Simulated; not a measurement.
# AgAu, LDA: a self-consistent calculation at fixed positions

Program: an electronic-structure code (development build), plane waves with its own PAW datasets. The cell is a crystal's, with a point defect. It was generated, and needn't be a real material.

## Input

Lengths are in Å, energies in eV and positions fractional. Keys for the starting density, mixing and convergence are left out.

```yaml
crystal:
  lattice:
    - [0.021547, 2.843928, 2.785911]
    - [2.811323, 0.007712, 2.799747]
    - [2.795588, 2.842029, 0.023446]
  atoms:
    - { symbol: Ag, position: [0.014118, 0.999308, 0.980867] }
    - { symbol: Au, position: [0.21737, 0.237208, 0.256308] }
kpoints:
  mp_grid: { grid: [6, 6, 6], shift: [0.5, 0.0, 0.5] }
magnetization:
  spin_polarized: false
scf:
  occupations: { method: fermi_dirac }
  lower_state_search: "off"
hamiltonian:
  pseudopotentials: { kind: paw }
  xc: lda
basis:
  ecutwfc: 420
```

## Result

- Free energy: -20320.5950 eV per cell, -10160.2975 eV per atom (its zero depends on the PAW datasets)
- Energy extrapolated to zero smearing: -20320.5864 eV per cell
- Valence electrons: 38
- k-points at the start of the run: 108
- Spin: not polarised

Electrons near each atom are the smooth valence density's integral over a sphere (radii in Å: Ag 1.40, Au 1.40). The spheres may overlap, only waves up to 11 Å⁻¹ are summed, and the values aren't ionic charges.

| Atom | Electrons |
|---|---|
| Ag 1 | 18.53 |
| Au 2 | 18.16 |

Long-wave Fourier components of the smooth valence density, as its integral over the cell times exp(-iG·r), in electrons:

| h k l | d, Å | Re | Im |
|---|---|---|---|
| 1 1 1 | 3.258 | 10.2 | 12.6 |
| 0 1 0 | 3.246 | 14.3 | -12.4 |
| 1 0 0 | 3.224 | 15.7 | -13.3 |
| 0 0 1 | 3.222 | 12.6 | -10.8 |
| 1 0 1 | 2.839 | 1.09 | -1.45 |
| 0 1 1 | 2.792 | 0.89 | 1.04 |
| 1 1 0 | 2.781 | 1.38 | -4.09 |
| 1 1 2 | 1.993 | 15.1 | 2.74 |
| 2 1 1 | 1.990 | 14.6 | 2.61 |
| 1 -1 0 | 1.989 | 15.2 | 0.10 |
| 1 2 1 | 1.984 | 14.9 | 2.57 |
| 0 1 -1 | 1.983 | 15.1 | -0.12 |
| 1 0 -1 | 1.957 | 14.6 | -0.03 |
| 2 1 2 | 1.711 | 8.61 | -4.35 |

This state isn't known to be the ground state.
